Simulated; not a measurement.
# OsCr, a composed functional +U: a self-consistent calculation at fixed positions

Program: an electronic-structure code (development build), plane waves with its own PAW datasets. The cell is a known structure type with other elements put in, then strained and with its atoms displaced. It was generated, and needn't be a real material.

## Input

Lengths are in Å, energies in eV and positions fractional. Keys for the starting density, mixing and convergence are left out.

```yaml
crystal:
  lattice:
    - [2.958471, -0.008223, 0.007601]
    - [-0.008223, 2.965959, 0.009074]
    - [0.007601, 0.009074, 2.966594]
  atoms:
    - { symbol: Os, position: [0.994092, 0.006104, 0.999106] }
    - { symbol: Cr, position: [0.487195, 0.499017, 0.474767] }
kpoints:
  mp_grid: { grid: [6, 6, 6], shift: [0.0, 0.5, 0.5] }
magnetization:
  spin_polarized: false
scf:
  occupations: { method: fermi_dirac }
  lower_state_search: "off"
hamiltonian:
  pseudopotentials: { kind: paw }
  xc: { exchange: rpbe, correlation: lda }
  hubbard:
    projectors: all-electron-ortho-atomic
    sites:
      - { species: Cr, l: d, u_eff: 3.59 }
      - { species: Os, l: d, u_eff: 3.64 }
basis:
  ecutwfc: 420
```

## Result

- Free energy: -14885.1035 eV per cell, -7442.5518 eV per atom (its zero depends on the PAW datasets)
- Energy extrapolated to zero smearing: -14885.0753 eV per cell
- Valence electrons: 30
- k-points at the start of the run: 108
- Spin: not polarised

Electrons near each atom are the smooth valence density's integral over a sphere (radii in Å: Os 1.40, Cr 1.40). The spheres may overlap, only waves up to 11 Å⁻¹ are summed, and the values aren't ionic charges.

| Atom | Electrons |
|---|---|
| Os 1 | 15.22 |
| Cr 2 | 13.99 |

Eigenvalues of the Hubbard occupation matrices (for one spin):

- Os 1 5d: 0.64 0.64 0.75 0.76 0.76
- Cr 2 3d: 0.20 0.21 0.71 0.71 0.72

Long-wave Fourier components of the smooth valence density, as its integral over the cell times exp(-iG·r), in electrons:

| h k l | d, Å | Re | Im |
|---|---|---|---|
| 0 0 1 | 2.966 | -0.18 | -1.44 |
| 0 1 0 | 2.966 | -0.30 | -0.41 |
| 1 0 0 | 2.958 | -0.27 | -0.42 |
| 0 1 1 | 2.104 | 12.5 | 0.96 |
| 1 -1 0 | 2.100 | 12.5 | 0.94 |
| 1 0 1 | 2.100 | 12.3 | 1.89 |
| 0 1 -1 | 2.091 | 12.4 | -1.29 |
| 1 0 -1 | 2.089 | 12.4 | -0.37 |
| 1 1 0 | 2.089 | 12.4 | 0.59 |
| 1 -1 -1 | 1.715 | -1.85 | 0.72 |
| 1 1 1 | 1.714 | -1.70 | -1.32 |
| 1 -1 1 | 1.714 | -1.73 | -0.98 |
| 1 1 -1 | 1.702 | -1.86 | 0.37 |
| 0 0 2 | 1.483 | 6.45 | 1.35 |

This state isn't known to be the ground state.
